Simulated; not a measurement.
# YS2H2, PBE: a self-consistent calculation at fixed positions

Program: an electronic-structure code (development build), plane waves with its own PAW datasets. The cell is a known structure type with other elements put in, then strained and with its atoms displaced. It was generated, and needn't be a real material.

## Input

Lengths are in Å, energies in eV and positions fractional. Keys for the starting density, mixing and convergence are left out.

```yaml
crystal:
  lattice:
    - [2.13254, 3.679126, 0.021147]
    - [-2.117318, 3.670338, 0.001835]
    - [0.026239, 0.018028, 5.631914]
  atoms:
    - { symbol: "Y", position: [0.996884, 0.014809, 0.985397] }
    - { symbol: S, position: [0.314708, 0.32353, 0.240086] }
    - { symbol: S, position: [0.676503, 0.674158, 0.774752] }
    - { symbol: H, position: [0.31409, 0.327208, 0.423169] }
    - { symbol: H, position: [0.673213, 0.6683, 0.547159] }
kpoints:
  mp_grid: { grid: [5, 5, 3], shift: [0.0, 0.5, 0.5] }
magnetization:
  spin_polarized: false
scf:
  occupations: { method: fermi_dirac }
  lower_state_search: "off"
hamiltonian:
  pseudopotentials: { kind: paw }
  xc: pbe
basis:
  ecutwfc: 420
```

## Result

- Free energy: -5685.6224 eV per cell, -1137.1245 eV per atom (its zero depends on the PAW datasets)
- Energy extrapolated to zero smearing: -5685.5839 eV per cell
- Valence electrons: 25
- k-points at the start of the run: 38
- Spin: not polarised

Electrons near each atom are the smooth valence density's integral over a sphere (radii in Å: Y 1.40, S 1.32, H 0.66). The spheres may overlap, only waves up to 11 Å⁻¹ are summed, and the values aren't ionic charges.

| Atom | Electrons |
|---|---|
| Y 1 | 8.90 |
| S 2 | 5.88 |
| S 3 | 5.69 |
| H 4 | 1.16 |
| H 5 | 0.82 |

Long-wave Fourier components of the smooth valence density, as its integral over the cell times exp(-iG·r), in electrons:

| h k l | d, Å | Re | Im |
|---|---|---|---|
| 0 0 1 | 5.632 | 7.94 | 0.54 |
| 1 0 0 | 3.686 | 2.89 | 0.00 |
| 1 1 0 | 3.675 | 1.24 | -0.65 |
| 0 1 0 | 3.672 | 2.56 | -0.66 |
| 1 0 1 | 3.100 | 0.13 | 0.75 |
| 1 1 1 | 3.086 | 10.5 | 0.19 |
| 0 1 -1 | 3.083 | 11.0 | -0.81 |
| 0 1 1 | 3.069 | 0.33 | 0.24 |
| 1 1 -1 | 3.069 | 0.93 | -1.34 |
| 1 0 -1 | 3.068 | 11.1 | -0.07 |
| 0 0 2 | 2.816 | 0.75 | 1.53 |
| 1 0 2 | 2.250 | 4.44 | 0.73 |
| 1 1 2 | 2.242 | 4.65 | 0.05 |
| 0 1 -2 | 2.240 | 4.17 | -0.63 |

This state isn't known to be the ground state.
